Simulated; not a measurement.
# O3PbTi, HSE06: a self-consistent calculation at fixed positions

Program: an electronic-structure code (development build), plane waves with its own PAW datasets. The cell is strained, with displaced atoms. It was generated, and needn't be a real material.

## Input

Lengths are in Å, energies in eV and positions fractional. Keys for the starting density, mixing and convergence are left out.

```yaml
crystal:
  lattice:
    - [3.9412836, 0.05439566, 0.07499269]
    - [0.05439566, 3.93152837, 0.00524898]
    - [0.07942821, 0.00555944, 4.27281559]
  atoms:
    - { symbol: O, position: [0.50522127, 0.00432934, 0.63260601], spin: 0.0 }
    - { symbol: O, position: [0.9996581, 0.49832926, 0.5893728], spin: 0.0 }
    - { symbol: O, position: [0.50836891, 0.52081233, 0.11688176], spin: 0.0 }
    - { symbol: Pb, position: [0.99838747, 0.9879886, 0.9965929], spin: 0.0 }
    - { symbol: Ti, position: [0.47508442, 0.48515113, 0.51824286], spin: 1.0 }
kpoints:
  mp_grid: { grid: [3, 3, 3], shift: [0, 0, 0] }
magnetization:
  spin_polarized: true
scf:
  occupations: { method: fermi_dirac, width: 0.146 }
hamiltonian:
  pseudopotentials: { kind: paw }
  xc: hse06
basis:
  ecutwfc: 420
```

## Result

The hybrid ran on the mesh above. Its free energy and density were then corrected to a 5×5×4 mesh, by adding the change that a PBE run showed between the two meshes.

- Free energy: -16114.7222 eV per cell, -3222.9444 eV per atom (its zero depends on the PAW datasets)
- Valence electrons: 44
- k-points at the start of the run: 14
- Spin: collinear, with every site's spin moment under 0.01 μB

Electrons near each atom are the smooth valence density's integral over a sphere (radii in Å: O 0.95, Pb 1.40, Ti 1.40). The spheres may overlap, only waves up to 11 Å⁻¹ are summed, and the values aren't ionic charges.

| Atom | Electrons |
|---|---|
| O 1 | 5.72 |
| O 2 | 5.73 |
| O 3 | 5.75 |
| Pb 4 | 11.77 |
| Ti 5 | 12.02 |

Long-wave Fourier components of the smooth valence density, as the integral over the cell of the density times exp(-iG·r), in electrons:

| h k l | d, Å | Re | Im |
|---|---|---|---|
| 0 0 1 | 4.271 | -3.15 | 4.37 |
| 1 0 0 | 3.938 | -4.20 | -0.79 |
| 0 1 0 | 3.930 | -4.25 | 0.37 |
| 1 0 1 | 2.951 | 10.3 | 2.67 |
| 0 1 1 | 2.895 | 12.1 | 4.95 |
| 0 1 -1 | 2.889 | 10.9 | -1.51 |
| 1 0 -1 | 2.842 | 9.55 | -0.18 |
| 1 1 0 | 2.821 | 9.07 | 1.71 |
| 1 -1 0 | 2.744 | 9.07 | 0.39 |
| 1 1 1 | 2.385 | 7.74 | -8.18 |
| 1 -1 1 | 2.335 | 8.32 | -7.01 |
| 1 1 -1 | 2.324 | 9.02 | 4.86 |
| 1 -1 -1 | 2.283 | 7.80 | 5.75 |
| 0 0 2 | 2.135 | 11.2 | -10.6 |

This state isn't known to be the ground state. A hybrid can settle in a wrong state on a partly filled d or f shell, so these values are doubtful.
